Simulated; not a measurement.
# Ba2Au4Se4, a composed functional: a self-consistent calculation at fixed positions

Program: an electronic-structure code (development build), plane waves with its own PAW datasets. The cell is a known structure type with other elements put in, then strained and with its atoms displaced. It was generated, and needn't be a real material.

## Input

Lengths are in Å, energies in eV and positions fractional. Keys for the starting density, mixing and convergence are left out.

```yaml
crystal:
  lattice:
    - [-0.042957, 6.540953, -0.024169]
    - [6.485884, -0.042957, 0.064258]
    - [3.157167, 3.273182, -6.558442]
  atoms:
    - { symbol: Ba, position: [0.397118, 0.638795, 0.706693] }
    - { symbol: Ba, position: [0.654598, 0.38507, 0.213241] }
    - { symbol: Au, position: [0.025391, 0.493575, 0.472624] }
    - { symbol: Au, position: [0.491264, 0.02495, 0.004515] }
    - { symbol: Au, position: [0.034256, 0.934279, 0.499404] }
    - { symbol: Au, position: [0.942082, 0.979394, 0.023232] }
    - { symbol: Se, position: [0.134347, 0.324916, 0.254975] }
    - { symbol: Se, position: [0.367924, 0.124326, 0.73505] }
    - { symbol: Se, position: [0.841877, 0.633871, 0.791512] }
    - { symbol: Se, position: [0.605178, 0.853436, 0.289384] }
kpoints:
  mp_grid: { grid: [3, 3, 3], shift: [0.0, 0.5, 0.5] }
magnetization:
  spin_polarized: false
scf:
  occupations: { method: fermi_dirac }
  lower_state_search: "off"
hamiltonian:
  pseudopotentials: { kind: paw }
  xc: { exchange: rpw86, correlation: lda }
basis:
  ecutwfc: 420
```

## Result

- Free energy: -87597.7364 eV per cell, -8759.7736 eV per atom (its zero depends on the PAW datasets)
- Energy extrapolated to zero smearing: -87597.7364 eV per cell
- Valence electrons: 160
- k-points at the start of the run: 14
- Spin: not polarised

Electrons near each atom are the smooth valence density's integral over a sphere (radii in Å: Ba 1.40, Au 1.40, Se 1.40). The spheres may overlap, only waves up to 11 Å⁻¹ are summed, and the values aren't ionic charges.

| Atom | Electrons |
|---|---|
| Ba 1 | 7.42 |
| Ba 2 | 7.41 |
| Au 3 | 17.87 |
| Au 4 | 17.84 |
| Au 5 | 18.10 |
| Au 6 | 18.00 |
| Se 7 | 15.38 |
| Se 8 | 15.14 |
| Se 9 | 15.45 |
| Se 10 | 15.56 |

Long-wave Fourier components of the smooth valence density, as its integral over the cell times exp(-iG·r), in electrons:

| h k l | d, Å | Re | Im |
|---|---|---|---|
| 0 0 1 | 6.577 | -1.86 | -6.06 |
| 1 0 1 | 5.873 | -20.6 | 9.00 |
| 0 1 0 | 5.862 | 24.3 | 5.49 |
| 1 0 0 | 5.840 | 18.1 | -0.05 |
| 0 1 1 | 5.772 | 16.8 | -7.92 |
| 1 -1 0 | 4.635 | 5.93 | -6.04 |
| 1 1 1 | 4.575 | -3.55 | 4.76 |
| 1 -1 1 | 3.824 | 41.5 | -1.61 |
| 1 1 0 | 3.771 | -40.9 | 1.24 |
| 1 -1 -1 | 3.755 | -36.5 | -2.57 |
| 1 1 2 | 3.740 | 38.3 | 0.00 |
| 0 1 -1 | 3.666 | 31.0 | -5.46 |
| 1 0 2 | 3.654 | 25.1 | 6.02 |
| 1 0 -1 | 3.630 | -26.1 | 18.0 |

This state isn't known to be the ground state.
